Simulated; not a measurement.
# Cu2Sc2O4, r2SCAN: a self-consistent calculation at fixed positions

Program: an electronic-structure code (development build), plane waves with its own PAW datasets. The cell matches entry 4000166 of the Crystallography Open Database, at 1.043 times its volume per atom.

## Input

Lengths are in Å, energies in eV and positions fractional. Keys for the starting density, mixing and convergence are left out.

```yaml
crystal:
  lattice:
    - [3.28133207, 0.0, 0.0]
    - [-1.64066603, 2.84171855, 0.0]
    - [0.0, 0.0, 11.584095]
  atoms:
    - { symbol: Cu, position: [0.3333, 0.6667, 0.25] }
    - { symbol: Cu, position: [0.6666, 0.3333, 0.75] }
    - { symbol: Sc, position: [0.0, 0.0, 0.0] }
    - { symbol: Sc, position: [0.0, 0.0, 0.5] }
    - { symbol: O, position: [0.3333, 0.6667, 0.08984] }
    - { symbol: O, position: [0.6666, 0.3333, 0.58984] }
    - { symbol: O, position: [0.3333, 0.6667, 0.41016] }
    - { symbol: O, position: [0.6667, 0.3334, 0.91016] }
kpoints:
  mp_grid: { grid: [6, 6, 2], shift: [0.0, 0.0, 0.5] }
magnetization:
  spin_polarized: false
scf:
  occupations: { method: fermi_dirac }
hamiltonian:
  pseudopotentials: { kind: paw }
  xc: r2scan
basis:
  ecutwfc: 500
```

## Result

- Free energy: -19828.1880 eV per cell, -2478.5235 eV per atom (its zero depends on the PAW datasets)
- Energy extrapolated to zero smearing: -19828.1880 eV per cell
- Valence electrons: 84
- k-points at the start of the run: 36
- Spin: not polarised

Electrons near each atom are the smooth valence density's integral over a sphere (radii in Å: Cu 1.40, Sc 1.40, O 0.95). The spheres may overlap, only waves up to 11 Å⁻¹ are summed, and the values aren't ionic charges.

| Atom | Electrons |
|---|---|
| Cu 1 | 18.86 |
| Cu 2 | 18.86 |
| Sc 3 | 9.74 |
| Sc 4 | 9.74 |
| O 5 | 5.77 |
| O 6 | 5.77 |
| O 7 | 5.77 |
| O 8 | 5.77 |

Long-wave Fourier components of the smooth valence density, as its integral over the cell times exp(-iG·r), in electrons:

| h k l | d, Å | Re | Im |
|---|---|---|---|
| 0 0 2 | 5.792 | -7.23 | 0.00 |
| 0 0 4 | 2.896 | 29.8 | 0.00 |
| 0 1 0 | 2.842 | -11.0 | 0.00 |
| 1 0 0 | 2.842 | -11.0 | -0.01 |
| 1 -1 0 | 2.842 | -11.0 | -0.01 |
| 0 1 1 | 2.760 | 32.1 | 0.00 |
| 0 1 -1 | 2.760 | -32.1 | 0.00 |
| 1 0 1 | 2.760 | -32.1 | -0.01 |
| 1 0 -1 | 2.760 | 32.1 | 0.01 |
| 1 -1 1 | 2.760 | 32.1 | 0.01 |
| 1 -1 -1 | 2.760 | -32.1 | -0.01 |
| 0 1 2 | 2.551 | 20.8 | 0.00 |
| 0 1 -2 | 2.551 | 20.8 | 0.00 |
| 1 0 2 | 2.551 | 20.8 | 0.01 |

This state isn't known to be the ground state.
